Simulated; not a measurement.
# La2O6Mn2, r2SCAN: a self-consistent calculation at fixed positions

Program: an electronic-structure code (development build), plane waves with its own PAW datasets. The cell matches entry 1542145 of the Crystallography Open Database, at 1.006 times its volume per atom.

## Input

Lengths are in Å, energies in eV and positions fractional. Keys for the starting density, mixing and convergence are left out.

```yaml
crystal:
  lattice:
    - [3.88843572, 3.88843572, 0.0]
    - [0.0, 3.88843572, 3.88843572]
    - [3.88843572, 0.0, 3.88843572]
  atoms:
    - { symbol: La, position: [0.0, 0.0, 0.0] }
    - { symbol: La, position: [0.5, 0.5, 0.5] }
    - { symbol: O, position: [0.0, 0.5, 0.5] }
    - { symbol: O, position: [0.5, 0.0, 0.0] }
    - { symbol: O, position: [0.0, 0.5, 0.0] }
    - { symbol: O, position: [0.5, 0.0, 0.5] }
    - { symbol: O, position: [0.0, 0.0, 0.5] }
    - { symbol: O, position: [0.5, 0.5, 0.0] }
    - { symbol: Mn, position: [0.25, 0.25, 0.25] }
    - { symbol: Mn, position: [0.75, 0.75, 0.75] }
kpoints:
  mp_grid: { grid: [4, 4, 4], shift: [0.0, 0.0, 0.0] }
magnetization:
  spin_polarized: true
scf:
  occupations: { method: fermi_dirac, width: 0.0173 }
hamiltonian:
  pseudopotentials: { kind: paw }
  xc: r2scan
basis:
  ecutwfc: 500
```

## Result

- Free energy: -23762.8630 eV per cell, -2376.2863 eV per atom (its zero depends on the PAW datasets)
- Energy extrapolated to zero smearing: -23762.8599 eV per cell
- Valence electrons: 88
- k-points at the start of the run: 8
- Spin: collinear
- Total spin moment of the cell: about 8.0 μB

Electrons near each atom are the smooth valence density's integral over a sphere (radii in Å: La 1.40, O 0.95, Mn 1.40). The spheres may overlap, only waves up to 11 Å⁻¹ are summed, and the values aren't ionic charges. The spin moments are the program's own, from other spheres that don't overlap.

| Atom | Electrons | Spin moment, μB |
|---|---|---|
| La 1 | 8.06 | 0.02 |
| La 2 | 8.06 | 0.02 |
| O 3 | 5.77 | 0.05 |
| O 4 | 5.77 | 0.05 |
| O 5 | 5.77 | 0.05 |
| O 6 | 5.77 | 0.05 |
| O 7 | 5.77 | 0.05 |
| O 8 | 5.77 | 0.05 |
| Mn 9 | 15.52 | 3.33 |
| Mn 10 | 15.52 | 3.33 |

Long-wave Fourier components of the smooth valence density, as its integral over the cell times exp(-iG·r), in electrons:

| h k l | d, Å | Re | Im |
|---|---|---|---|
| 0 1 1 | 3.888 | -22.3 | 0.00 |
| 1 0 1 | 3.888 | -22.3 | 0.00 |
| 1 1 0 | 3.888 | -22.3 | 0.00 |
| 0 1 -1 | 2.749 | 17.7 | 0.00 |
| 1 0 -1 | 2.749 | 17.7 | 0.00 |
| 1 1 2 | 2.749 | 17.7 | 0.00 |
| 1 -1 0 | 2.749 | 17.7 | 0.00 |
| 1 2 1 | 2.749 | 17.7 | 0.00 |
| 2 1 1 | 2.749 | 17.7 | 0.00 |
| 0 0 2 | 2.245 | 8.71 | 0.00 |
| 0 2 0 | 2.245 | 8.71 | 0.00 |
| 2 0 0 | 2.245 | 8.71 | 0.00 |
| 2 2 2 | 2.245 | 8.71 | 0.00 |
| 0 2 2 | 1.944 | 34.6 | 0.00 |

This state isn't known to be the ground state.
